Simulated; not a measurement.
# LiAlCu2, PBE0: a self-consistent calculation at fixed positions

Program: an electronic-structure code (development build), plane waves with its own PAW datasets. The cell is a known structure type with other elements put in, then strained and with its atoms displaced. It was generated, and needn't be a real material.

## Input

Lengths are in Å, energies in eV and positions fractional. Keys for the starting density, mixing and convergence are left out.

```yaml
crystal:
  lattice:
    - [0.001983, 2.971583, 2.971438]
    - [2.974987, 0.002484, 2.970937]
    - [2.972033, 2.968128, 0.005438]
  atoms:
    - { symbol: Li, position: [0.74925, 0.762168, 0.738313] }
    - { symbol: Al, position: [0.216489, 0.211826, 0.265858] }
    - { symbol: Cu, position: [0.432987, 0.587197, 0.487929] }
    - { symbol: Cu, position: [0.983643, 0.917326, 0.019979] }
kpoints:
  mp_grid: { grid: [3, 3, 3], shift: [0, 0, 0] }
magnetization:
  spin_polarized: false
scf:
  occupations: { method: gaussian, width: 0.0172 }
hamiltonian:
  pseudopotentials: { kind: paw }
  xc: pbe0
basis:
  ecutwfc: 420
```

## Result

The hybrid ran on the mesh above. Its free energy and density were then corrected to a 5×5×5 mesh, by adding the change that a PBE run showed between the two meshes.

- Free energy: -13991.6653 eV per cell, -3497.9163 eV per atom (its zero depends on the PAW datasets)
- Valence electrons: 44
- k-points at the start of the run: 14
- Spin: not polarised

Electrons near each atom are the smooth valence density's integral over a sphere (radii in Å: Li 1.40, Al 1.40, Cu 1.40). The spheres may overlap, only waves up to 11 Å⁻¹ are summed, and the values aren't ionic charges.

| Atom | Electrons |
|---|---|
| Li 1 | 3.21 |
| Al 2 | 2.40 |
| Cu 3 | 18.82 |
| Cu 4 | 18.76 |

Long-wave Fourier components of the smooth valence density, as its integral over the cell times exp(-iG·r), in electrons:

| h k l | d, Å | Re | Im |
|---|---|---|---|
| 1 1 1 | 3.433 | -2.16 | 6.92 |
| 1 0 0 | 3.430 | 1.44 | -3.49 |
| 0 1 0 | 3.429 | 0.62 | 17.1 |
| 0 0 1 | 3.425 | -0.31 | -1.87 |
| 0 1 1 | 2.973 | 24.0 | -1.12 |
| 1 0 1 | 2.969 | 24.9 | 6.43 |
| 1 1 0 | 2.969 | 23.9 | 6.54 |
| 1 2 1 | 2.102 | 17.4 | 3.22 |
| 2 1 1 | 2.101 | 22.2 | 10.9 |
| 1 -1 0 | 2.101 | 18.8 | 5.06 |
| 1 1 2 | 2.100 | 24.2 | 4.68 |
| 1 0 -1 | 2.099 | 24.0 | 6.54 |
| 0 1 -1 | 2.097 | 20.3 | -0.07 |
| 1 2 2 | 1.793 | -2.52 | 14.8 |

This state isn't known to be the ground state.
